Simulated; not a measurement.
# F6Zr2Na, PBE: a self-consistent calculation at fixed positions

Program: an electronic-structure code (development build), plane waves with its own PAW datasets. The system is an isolated atom, molecule or cluster in a periodic box.

## Input

Lengths are in Å, energies in eV and positions fractional. Keys for the starting density, mixing and convergence are left out.

```yaml
crystal:
  lattice:
    - [13.901121, 0.0, 0.0]
    - [0.0, 14.253036, 0.0]
    - [0.0, 0.0, 12.940818]
  atoms:
    - { symbol: F, position: [0.583806325, 0.459765153, 0.572576358] }
    - { symbol: Zr, position: [0.487500269, 0.550051012, 0.52706777] }
    - { symbol: F, position: [0.419315177, 0.465335274, 0.442818017] }
    - { symbol: F, position: [0.536174158, 0.5543358, 0.391033848] }
    - { symbol: F, position: [0.400549618, 0.663366382, 0.501611269] }
    - { symbol: F, position: [0.392155739, 0.5028279, 0.629231231] }
    - { symbol: Na, position: [0.654844299, 0.336633618, 0.600658273] }
    - { symbol: Zr, position: [0.345155701, 0.361441104, 0.370768769] }
    - { symbol: F, position: [0.600248942, 0.650574995, 0.542077061] }
kpoints:
  mp_grid: { grid: [1, 1, 1], shift: [0.0, 0.0, 0.0] }
magnetization:
  spin_polarized: true
scf:
  occupations: { method: fermi_dirac }
hamiltonian:
  pseudopotentials: { kind: paw }
  xc: pbe
basis:
  ecutwfc: 420
```

## Result

- Free energy: -14706.4091 eV per cell, -1634.0455 eV per atom (its zero depends on the PAW datasets)
- Energy extrapolated to zero smearing: -14706.3754 eV per cell
- Valence electrons: 75
- k-points at the start of the run: 1
- Spin: collinear
- Total spin moment of the cell: about -3.0 μB

Electrons near each atom are the smooth valence density's integral over a sphere (radii in Å: F 0.96, Zr 1.40, Na 1.40). The spheres may overlap, only waves up to 11 Å⁻¹ are summed, and the values aren't ionic charges. The spin moments are the program's own, from other spheres that don't overlap.

| Atom | Electrons | Spin moment, μB |
|---|---|---|
| F 1 | 6.78 | 0.00 |
| Zr 2 | 10.91 | 0.00 |
| F 3 | 6.83 | 0.01 |
| F 4 | 6.77 | 0.00 |
| F 5 | 6.68 | 0.00 |
| F 6 | 6.72 | 0.00 |
| Na 7 | 8.22 | 0.00 |
| Zr 8 | 9.96 | -0.79 |
| F 9 | 6.66 | 0.00 |

Long-wave Fourier components of the smooth valence density, as its integral over the cell times exp(-iG·r), in electrons:

| h k l | d, Å | Re | Im |
|---|---|---|---|
| 0 1 0 | 14.253 | -57.7 | -0.68 |
| 1 0 0 | 13.901 | -58.6 | -5.94 |
| 0 0 1 | 12.941 | -62.7 | 2.00 |
| 1 1 0 | 9.952 | 45.6 | 1.57 |
| 1 -1 0 | 9.952 | 47.6 | 9.41 |
| 0 1 1 | 9.581 | 45.9 | -4.60 |
| 0 1 -1 | 9.581 | 50.5 | -0.81 |
| 1 0 1 | 9.472 | 40.2 | 1.55 |
| 1 0 -1 | 9.472 | 59.3 | 5.21 |
| 1 1 1 | 7.889 | -33.7 | 11.9 |
| 1 1 -1 | 7.889 | -45.8 | -7.59 |
| 1 -1 1 | 7.889 | -35.4 | -15.4 |
| 1 -1 -1 | 7.889 | -43.0 | -2.32 |
| 0 2 0 | 7.127 | 21.7 | -0.01 |

This state isn't known to be the ground state.
